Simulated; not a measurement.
# Hg4Se4Au4Cl4, a composed functional: a self-consistent calculation at fixed positions

Program: an electronic-structure code (development build), plane waves with its own PAW datasets. The cell is a known structure type with other elements put in, at an estimated volume. It was generated, and needn't be a real material.

## Input

Lengths are in Å, energies in eV and positions fractional. Keys for the starting density, mixing and convergence are left out.

```yaml
crystal:
  lattice:
    - [7.032254, 0.0, 0.0]
    - [0.0, 12.917479, 0.0]
    - [0.0, 0.0, 4.3064]
  atoms:
    - { symbol: Hg, position: [0.10824, 0.2606, 0.0] }
    - { symbol: Hg, position: [0.89176, 0.7394, 0.0] }
    - { symbol: Hg, position: [0.60824, 0.2394, 0.0] }
    - { symbol: Hg, position: [0.39176, 0.7606, 0.0] }
    - { symbol: Se, position: [0.3394, 0.1118, 0.0] }
    - { symbol: Se, position: [0.6606, 0.8882, 0.0] }
    - { symbol: Se, position: [0.8394, 0.3882, 0.0] }
    - { symbol: Se, position: [0.1606, 0.6118, 0.0] }
    - { symbol: Au, position: [0.2445, 0.0461, 0.5] }
    - { symbol: Au, position: [0.7555, 0.9539, 0.5] }
    - { symbol: Au, position: [0.7445, 0.4539, 0.5] }
    - { symbol: Au, position: [0.2555, 0.5461, 0.5] }
    - { symbol: Cl, position: [0.3545, 0.3767, 0.5] }
    - { symbol: Cl, position: [0.6455, 0.6233, 0.5] }
    - { symbol: Cl, position: [0.8545, 0.1233, 0.5] }
    - { symbol: Cl, position: [0.1455, 0.8767, 0.5] }
kpoints:
  mp_grid: { grid: [3, 2, 4], shift: [0.5, 0.0, 0.5] }
magnetization:
  spin_polarized: false
scf:
  occupations: { method: cold, width: 0.2379 }
  lower_state_search: "off"
hamiltonian:
  pseudopotentials: { kind: paw }
  xc: { exchange: r2scan, correlation: pbe }
basis:
  ecutwfc: 500
```

## Result

- Free energy: -134199.0122 eV per cell, -8387.4383 eV per atom (its zero depends on the PAW datasets)
- Energy extrapolated to zero smearing: -134199.0122 eV per cell
- Valence electrons: 248
- k-points at the start of the run: 8
- Spin: not polarised

Electrons near each atom are the smooth valence density's integral over a sphere (radii in Å: Hg 1.40, Se 1.40, Au 1.40, Cl 1.28). The spheres may overlap, only waves up to 11 Å⁻¹ are summed, and the values aren't ionic charges.

| Atom | Electrons |
|---|---|
| Hg 1 | 18.55 |
| Hg 2 | 18.55 |
| Hg 3 | 18.55 |
| Hg 4 | 18.55 |
| Se 5 | 15.35 |
| Se 6 | 15.35 |
| Se 7 | 15.35 |
| Se 8 | 15.35 |
| Au 9 | 18.04 |
| Au 10 | 18.04 |
| Au 11 | 18.04 |
| Au 12 | 18.04 |
| Cl 13 | 6.32 |
| Cl 14 | 6.32 |
| Cl 15 | 6.32 |
| Cl 16 | 6.32 |

Long-wave Fourier components of the smooth valence density, as its integral over the cell times exp(-iG·r), in electrons:

| h k l | d, Å | Re | Im |
|---|---|---|---|
| 0 2 0 | 6.459 | -3.65 | 0.00 |
| 1 1 0 | 6.176 | -14.4 | 0.00 |
| 1 -1 0 | 6.176 | -14.4 | 0.00 |
| 1 2 0 | 4.757 | -56.4 | 0.00 |
| 1 -2 0 | 4.757 | 56.4 | 0.00 |
| 0 0 1 | 4.306 | 34.7 | 0.00 |
| 1 3 0 | 3.672 | 15.8 | 0.00 |
| 1 -3 0 | 3.672 | 15.8 | 0.00 |
| 0 2 1 | 3.583 | -93.6 | 0.00 |
| 0 2 -1 | 3.583 | -93.6 | 0.00 |
| 1 1 1 | 3.533 | -31.3 | 0.00 |
| 1 1 -1 | 3.533 | -31.3 | 0.00 |
| 1 -1 1 | 3.533 | -31.3 | 0.00 |
| 1 -1 -1 | 3.533 | -31.3 | 0.00 |

This state isn't known to be the ground state.
